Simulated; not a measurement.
# Cd6Pr2Hf6, r2SCAN: a self-consistent calculation at fixed positions

Program: an electronic-structure code (development build), plane waves with its own PAW datasets. The cell is disordered. It was generated, and needn't be a real material.

## Input

Lengths are in Å, energies in eV and positions fractional. Keys for the starting density, mixing and convergence are left out.

```yaml
crystal:
  lattice:
    - [6.362782, 0.501327, -0.490922]
    - [-0.753621, 7.196668, -0.163097]
    - [-1.159799, -1.146959, 8.148162]
  atoms:
    - { symbol: Cd, position: [0.37059, 0.584237, 0.640097] }
    - { symbol: Cd, position: [0.747984, 0.209235, 0.871944] }
    - { symbol: Cd, position: [0.272028, 0.237678, 0.464854] }
    - { symbol: Cd, position: [0.15115, 0.816706, 0.369143] }
    - { symbol: Pr, position: [0.727893, 0.748191, 0.939115] }
    - { symbol: Pr, position: [0.57823, 0.077199, 0.246098] }
    - { symbol: Hf, position: [0.041021, 0.092952, 0.147038] }
    - { symbol: Hf, position: [0.933529, 0.702799, 0.613175] }
    - { symbol: Hf, position: [0.373733, 0.983148, 0.704026] }
    - { symbol: Hf, position: [0.324711, 0.435703, 0.13238] }
    - { symbol: Cd, position: [0.682121, 0.35442, 0.577193] }
    - { symbol: Cd, position: [0.864754, 0.45564, 0.165171] }
    - { symbol: Hf, position: [0.112123, 0.327401, 0.759566] }
    - { symbol: Hf, position: [0.239683, 0.780182, 0.96525] }
kpoints:
  mp_grid: { grid: [3, 3, 3], shift: [0.5, 0.5, 0.5] }
magnetization:
  spin_polarized: false
scf:
  occupations: { method: cold, width: 0.01 }
  lower_state_search: standard
hamiltonian:
  pseudopotentials: { kind: paw }
  xc: r2scan
basis:
  ecutwfc: 500
```

## Result

- Free energy: -157894.0364 eV per cell, -11278.1455 eV per atom (its zero depends on the PAW datasets)
- Energy extrapolated to zero smearing: -157894.0363 eV per cell
- Valence electrons: 302
- k-points at the start of the run: 14
- Spin: not polarised

Electrons near each atom are the smooth valence density's integral over a sphere (radii in Å: Cd 1.40, Pr 1.40, Hf 1.40). The spheres may overlap, only waves up to 11 Å⁻¹ are summed, and the values aren't ionic charges.

| Atom | Electrons |
|---|---|
| Cd 1 | 19.02 |
| Cd 2 | 18.94 |
| Cd 3 | 19.07 |
| Cd 4 | 18.86 |
| Pr 5 | 10.50 |
| Pr 6 | 10.44 |
| Hf 7 | 24.03 |
| Hf 8 | 23.77 |
| Hf 9 | 23.90 |
| Hf 10 | 23.78 |
| Cd 11 | 19.00 |
| Cd 12 | 18.84 |
| Hf 13 | 23.87 |
| Hf 14 | 23.97 |

Long-wave Fourier components of the smooth valence density, as its integral over the cell times exp(-iG·r), in electrons:

| h k l | d, Å | Re | Im |
|---|---|---|---|
| 0 0 1 | 8.001 | 4.69 | 27.0 |
| 0 1 0 | 7.149 | -13.7 | -18.8 |
| 1 0 0 | 6.227 | 25.5 | -54.9 |
| 0 1 -1 | 5.793 | 17.9 | 3.07 |
| 1 0 -1 | 5.577 | 14.1 | 22.0 |
| 0 1 1 | 4.964 | -2.90 | -7.47 |
| 1 -1 0 | 4.838 | -20.2 | -19.3 |
| 1 1 0 | 4.565 | 17.1 | -5.43 |
| 1 1 -1 | 4.520 | 14.1 | 4.45 |
| 1 0 1 | 4.442 | 8.20 | -10.0 |
| 1 -1 -1 | 4.284 | -4.90 | 71.3 |
| 1 -1 1 | 4.009 | -15.0 | 14.8 |
| 0 0 2 | 4.000 | -14.5 | -58.9 |
| 1 0 -2 | 3.786 | -4.49 | 6.77 |

This state isn't known to be the ground state.
